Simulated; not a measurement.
# KFeSe2Br8, PBE: a self-consistent calculation at fixed positions

Program: an electronic-structure code (development build), plane waves with its own PAW datasets. The cell is a known structure type with other elements put in, then strained and with its atoms displaced. It was generated, and needn't be a real material.

## Input

Lengths are in Å, energies in eV and positions fractional. Keys for the starting density, mixing and convergence are left out.

```yaml
crystal:
  lattice:
    - [5.31803, 3.465442, -0.075657]
    - [5.388544, -3.572428, 0.093838]
    - [0.381559, 0.220027, -9.438738]
  atoms:
    - { symbol: K, position: [0.011881, 0.998882, 0.506838] }
    - { symbol: Fe, position: [0.014788, 0.985813, 0.998534] }
    - { symbol: Se, position: [0.372438, 0.36038, 0.773207] }
    - { symbol: Se, position: [0.654265, 0.634826, 0.21199] }
    - { symbol: Br, position: [0.243178, 0.244331, 0.964251] }
    - { symbol: Br, position: [0.763351, 0.768391, 0.046556] }
    - { symbol: Br, position: [0.284216, 0.288001, 0.57185] }
    - { symbol: Br, position: [0.72163, 0.697805, 0.426702] }
    - { symbol: Br, position: [0.712658, 0.23876, 0.797677] }
    - { symbol: Br, position: [0.77998, 0.271361, 0.194583] }
    - { symbol: Br, position: [0.259849, 0.758895, 0.205689] }
    - { symbol: Br, position: [0.243796, 0.743492, 0.786946] }
kpoints:
  mp_grid: { grid: [3, 3, 2], shift: [0.5, 0.0, 0.0] }
magnetization:
  spin_polarized: false
scf:
  occupations: { method: fermi_dirac }
  lower_state_search: "off"
hamiltonian:
  pseudopotentials: { kind: paw }
  xc: pbe
basis:
  ecutwfc: 420
```

## Result

- Free energy: -39212.2973 eV per cell, -3267.6914 eV per atom (its zero depends on the PAW datasets)
- Energy extrapolated to zero smearing: -39212.1393 eV per cell
- Valence electrons: 113
- k-points at the start of the run: 10
- Spin: not polarised

Electrons near each atom are the smooth valence density's integral over a sphere (radii in Å: K 1.40, Fe 1.40, Se 1.40, Br 1.40). The spheres may overlap, only waves up to 11 Å⁻¹ are summed, and the values aren't ionic charges.

| Atom | Electrons |
|---|---|
| K 1 | 7.83 |
| Fe 2 | 15.42 |
| Se 3 | 16.11 |
| Se 4 | 16.06 |
| Br 5 | 6.30 |
| Br 6 | 6.54 |
| Br 7 | 6.36 |
| Br 8 | 6.30 |
| Br 9 | 6.51 |
| Br 10 | 6.33 |
| Br 11 | 6.22 |
| Br 12 | 6.26 |

Long-wave Fourier components of the smooth valence density, as its integral over the cell times exp(-iG·r), in electrons:

| h k l | d, Å | Re | Im |
|---|---|---|---|
| 0 0 1 | 9.431 | 21.1 | 0.42 |
| 0 1 0 | 5.935 | 0.95 | 1.02 |
| 1 0 0 | 5.817 | 2.17 | -0.82 |
| 1 1 0 | 5.348 | 17.2 | -0.12 |
| 1 0 1 | 5.092 | 33.8 | -2.30 |
| 0 1 -1 | 5.066 | -20.2 | 0.21 |
| 0 1 1 | 4.982 | 33.7 | 2.54 |
| 1 0 -1 | 4.822 | -20.9 | 3.87 |
| 1 1 1 | 4.733 | -20.8 | 2.41 |
| 0 0 2 | 4.716 | -5.85 | -3.90 |
| 1 1 -1 | 4.575 | 40.4 | -2.65 |
| 1 0 2 | 3.777 | 37.4 | -1.99 |
| 0 1 -2 | 3.726 | 27.7 | -0.11 |
| 0 1 2 | 3.659 | 36.8 | 1.96 |

This state isn't known to be the ground state.
